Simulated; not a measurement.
# BeK4N2, RPBE: a self-consistent calculation at fixed positions

Program: an electronic-structure code (development build), plane waves with its own PAW datasets. The cell is a known structure type with other elements put in, then strained and with its atoms displaced. It was generated, and needn't be a real material.

## Input

Lengths are in Å, energies in eV and positions fractional. Keys for the starting density, mixing and convergence are left out.

```yaml
crystal:
  lattice:
    - [2.658721, 4.775923, 0.096685]
    - [-2.779529, 4.845671, -0.007843]
    - [0.198514, -3.129543, 8.228473]
  atoms:
    - { symbol: Be, position: [0.985332, 0.005986, 0.996802] }
    - { symbol: K, position: [0.360376, 0.373069, 0.119413] }
    - { symbol: K, position: [0.65008, 0.605305, 0.884848] }
    - { symbol: "N", position: [0.092583, 0.087611, 0.238627] }
    - { symbol: "N", position: [0.926928, 0.922406, 0.761548] }
    - { symbol: K, position: [0.200777, 0.211882, 0.62749] }
    - { symbol: K, position: [0.812829, 0.756594, 0.382107] }
kpoints:
  mp_grid: { grid: [4, 4, 2], shift: [0.0, 0.0, 0.0] }
magnetization:
  spin_polarized: false
scf:
  occupations: { method: gaussian, width: 0.0481 }
  lower_state_search: "off"
hamiltonian:
  pseudopotentials: { kind: paw }
  xc: rpbe
basis:
  ecutwfc: 420
```

## Result

- Free energy: -7030.2309 eV per cell, -1004.3187 eV per atom (its zero depends on the PAW datasets)
- Energy extrapolated to zero smearing: -7030.2289 eV per cell
- Valence electrons: 48
- k-points at the start of the run: 20
- Spin: not polarised

Electrons near each atom are the smooth valence density's integral over a sphere (radii in Å: Be 1.31, K 1.40, N 1.02). The spheres may overlap, only waves up to 11 Å⁻¹ are summed, and the values aren't ionic charges.

| Atom | Electrons |
|---|---|
| Be 1 | 1.67 |
| K 2 | 7.84 |
| K 3 | 7.84 |
| N 4 | 4.41 |
| N 5 | 4.43 |
| K 6 | 7.81 |
| K 7 | 7.81 |

Long-wave Fourier components of the smooth valence density, as its integral over the cell times exp(-iG·r), in electrons:

| h k l | d, Å | Re | Im |
|---|---|---|---|
| 0 0 1 | 8.252 | 2.85 | 0.21 |
| 1 1 -1 | 4.704 | 3.81 | -0.84 |
| 0 1 0 | 4.676 | 1.08 | -0.79 |
| 1 0 0 | 4.634 | 5.53 | -0.29 |
| 1 1 0 | 4.512 | -6.89 | -1.04 |
| 0 1 -1 | 4.500 | -5.61 | -1.68 |
| 1 0 -1 | 4.316 | -4.75 | -0.11 |
| 0 0 2 | 4.126 | -6.33 | -0.01 |
| 1 0 1 | 3.812 | -9.83 | 0.49 |
| 1 1 -2 | 3.762 | -9.00 | 0.16 |
| 0 1 1 | 3.741 | -7.74 | -0.05 |
| 1 1 1 | 3.484 | 12.3 | 1.07 |
| 0 1 -2 | 3.483 | 12.4 | 2.55 |
| 1 0 -2 | 3.331 | 13.2 | 0.50 |

This state isn't known to be the ground state.
